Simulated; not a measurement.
# I4S4H2, revPBE: a self-consistent calculation at fixed positions

Program: an electronic-structure code (development build), plane waves with its own PAW datasets. The cell is a known structure type with other elements put in, at an estimated volume. It was generated, and needn't be a real material.

## Input

Lengths are in Å, energies in eV and positions fractional. Keys for the starting density, mixing and convergence are left out.

```yaml
crystal:
  lattice:
    - [0.0, 0.0, 6.212224]
    - [7.111705, 0.0, 0.0]
    - [3.555852, 6.214814, -3.106112]
  atoms:
    - { symbol: I, position: [0.84922, 0.29914, 0.69844] }
    - { symbol: I, position: [0.15078, 0.70086, 0.30156] }
    - { symbol: I, position: [0.65078, 0.99758, 0.30156] }
    - { symbol: I, position: [0.34922, 0.00242, 0.69844] }
    - { symbol: S, position: [0.59013, 0.58214, 0.18026] }
    - { symbol: S, position: [0.40987, 0.41786, 0.81974] }
    - { symbol: S, position: [0.90987, 0.7624, 0.81974] }
    - { symbol: S, position: [0.09013, 0.2376, 0.18026] }
    - { symbol: H, position: [0.25, 0.5, 0.0] }
    - { symbol: H, position: [0.75, 0.5, 0.0] }
kpoints:
  mp_grid: { grid: [3, 3, 3], shift: [0.0, 0.0, 0.5] }
magnetization:
  spin_polarized: false
scf:
  occupations: { method: fermi_dirac }
  lower_state_search: "off"
hamiltonian:
  pseudopotentials: { kind: paw }
  xc: revpbe
basis:
  ecutwfc: 420
```

## Result

- Free energy: -33717.6707 eV per cell, -3371.7671 eV per atom (its zero depends on the PAW datasets)
- Energy extrapolated to zero smearing: -33717.4355 eV per cell
- Valence electrons: 94
- k-points at the start of the run: 8
- Spin: not polarised

Electrons near each atom are the smooth valence density's integral over a sphere (radii in Å: I 1.40, S 1.32, H 0.66). The spheres may overlap, only waves up to 11 Å⁻¹ are summed, and the values aren't ionic charges.

| Atom | Electrons |
|---|---|
| I 1 | 14.85 |
| I 2 | 14.85 |
| I 3 | 14.85 |
| I 4 | 14.85 |
| S 5 | 4.81 |
| S 6 | 4.81 |
| S 7 | 4.81 |
| S 8 | 4.81 |
| H 9 | 0.42 |
| H 10 | 0.42 |

Long-wave Fourier components of the smooth valence density, as its integral over the cell times exp(-iG·r), in electrons:

| h k l | d, Å | Re | Im |
|---|---|---|---|
| 0 0 1 | 6.215 | -8.70 | 0.00 |
| 0 1 0 | 6.173 | 11.0 | 0.00 |
| 0 1 1 | 6.173 | 11.0 | 0.00 |
| 1 1 -1 | 3.738 | -25.1 | 0.00 |
| 1 -1 0 | 3.738 | -25.1 | 0.00 |
| 1 1 1 | 3.738 | 25.1 | 0.00 |
| 1 -1 -2 | 3.738 | 25.1 | 0.00 |
| 0 1 2 | 3.580 | -26.7 | 0.00 |
| 0 1 -1 | 3.580 | -26.7 | 0.00 |
| 0 2 1 | 3.556 | -19.1 | 0.00 |
| 0 0 2 | 3.107 | -38.9 | 0.00 |
| 2 0 -1 | 3.106 | 50.6 | 0.00 |
| 0 2 0 | 3.086 | 2.45 | 0.00 |
| 0 2 2 | 3.086 | 2.45 | 0.00 |

This state isn't known to be the ground state.
